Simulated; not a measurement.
# I8Pt4, r2SCAN: a self-consistent calculation at fixed positions

Program: an electronic-structure code (development build), plane waves with its own PAW datasets. The cell is a slab in vacuum. It was generated, and needn't be a real material.

## Input

Lengths are in Å, energies in eV and positions fractional. Keys for the starting density, mixing and convergence are left out.

```yaml
crystal:
  lattice:
    - [9.801639, 0.0, 0.0]
    - [0.032227, 9.594593, 0.0]
    - [0.0, 0.0, 12.640172]
  atoms:
    - { symbol: I, position: [0.910467, 0.838089, 0.149444] }
    - { symbol: I, position: [0.371107, 0.337814, 0.134441] }
    - { symbol: I, position: [0.287818, 0.659118, 0.315098] }
    - { symbol: I, position: [0.745941, 0.15689, 0.297684] }
    - { symbol: Pt, position: [0.075757, 0.118383, 0.220376] }
    - { symbol: Pt, position: [0.208994, 0.613381, 0.056259] }
    - { symbol: Pt, position: [0.707169, 0.388529, 0.055666] }
    - { symbol: Pt, position: [0.585194, 0.883236, 0.219711] }
    - { symbol: I, position: [0.008999, 0.42278, 0.185385] }
    - { symbol: I, position: [0.291099, 0.927647, 0.095078] }
    - { symbol: I, position: [0.632765, 0.071056, 0.016898] }
    - { symbol: I, position: [0.659243, 0.567905, 0.261459] }
kpoints:
  mp_grid: { grid: [2, 2, 1], shift: [0.5, 0.5, 0.0] }
magnetization:
  spin_polarized: false
scf:
  occupations: { method: fermi_dirac }
  lower_state_search: "off"
hamiltonian:
  pseudopotentials: { kind: paw }
  xc: r2scan
basis:
  ecutwfc: 500
```

## Result

- Free energy: -110356.6792 eV per cell, -9196.3899 eV per atom (its zero depends on the PAW datasets)
- Energy extrapolated to zero smearing: -110356.2646 eV per cell
- Valence electrons: 208
- k-points at the start of the run: 2
- Spin: not polarised

Electrons near each atom are the smooth valence density's integral over a sphere (radii in Å: I 1.40, Pt 1.40). The spheres may overlap, only waves up to 11 Å⁻¹ are summed, and the values aren't ionic charges.

| Atom | Electrons |
|---|---|
| I 1 | 14.89 |
| I 2 | 14.89 |
| I 3 | 14.93 |
| I 4 | 14.92 |
| Pt 5 | 16.46 |
| Pt 6 | 16.45 |
| Pt 7 | 16.45 |
| Pt 8 | 16.43 |
| I 9 | 14.87 |
| I 10 | 14.89 |
| I 11 | 14.92 |
| I 12 | 14.90 |

Long-wave Fourier components of the smooth valence density, as its integral over the cell times exp(-iG·r), in electrons:

| h k l | d, Å | Re | Im |
|---|---|---|---|
| 0 0 1 | 12.640 | 83.5 | -145 |
| 1 0 0 | 9.802 | -8.91 | 7.19 |
| 0 1 0 | 9.595 | -0.35 | -0.61 |
| 1 0 1 | 7.746 | 0.14 | -5.01 |
| 1 0 -1 | 7.746 | -9.88 | -1.38 |
| 0 1 1 | 7.642 | 5.55 | -5.53 |
| 0 1 -1 | 7.642 | -1.00 | -7.68 |
| 1 1 0 | 6.868 | 20.0 | 9.00 |
| 1 -1 0 | 6.845 | -28.2 | 17.3 |
| 0 0 2 | 6.320 | -38.8 | -67.3 |
| 1 1 1 | 6.035 | -9.46 | 6.41 |
| 1 1 -1 | 6.035 | 5.17 | 25.4 |
| 1 -1 1 | 6.019 | 1.55 | -11.5 |
| 1 -1 -1 | 6.019 | -38.5 | -16.2 |

This state isn't known to be the ground state.
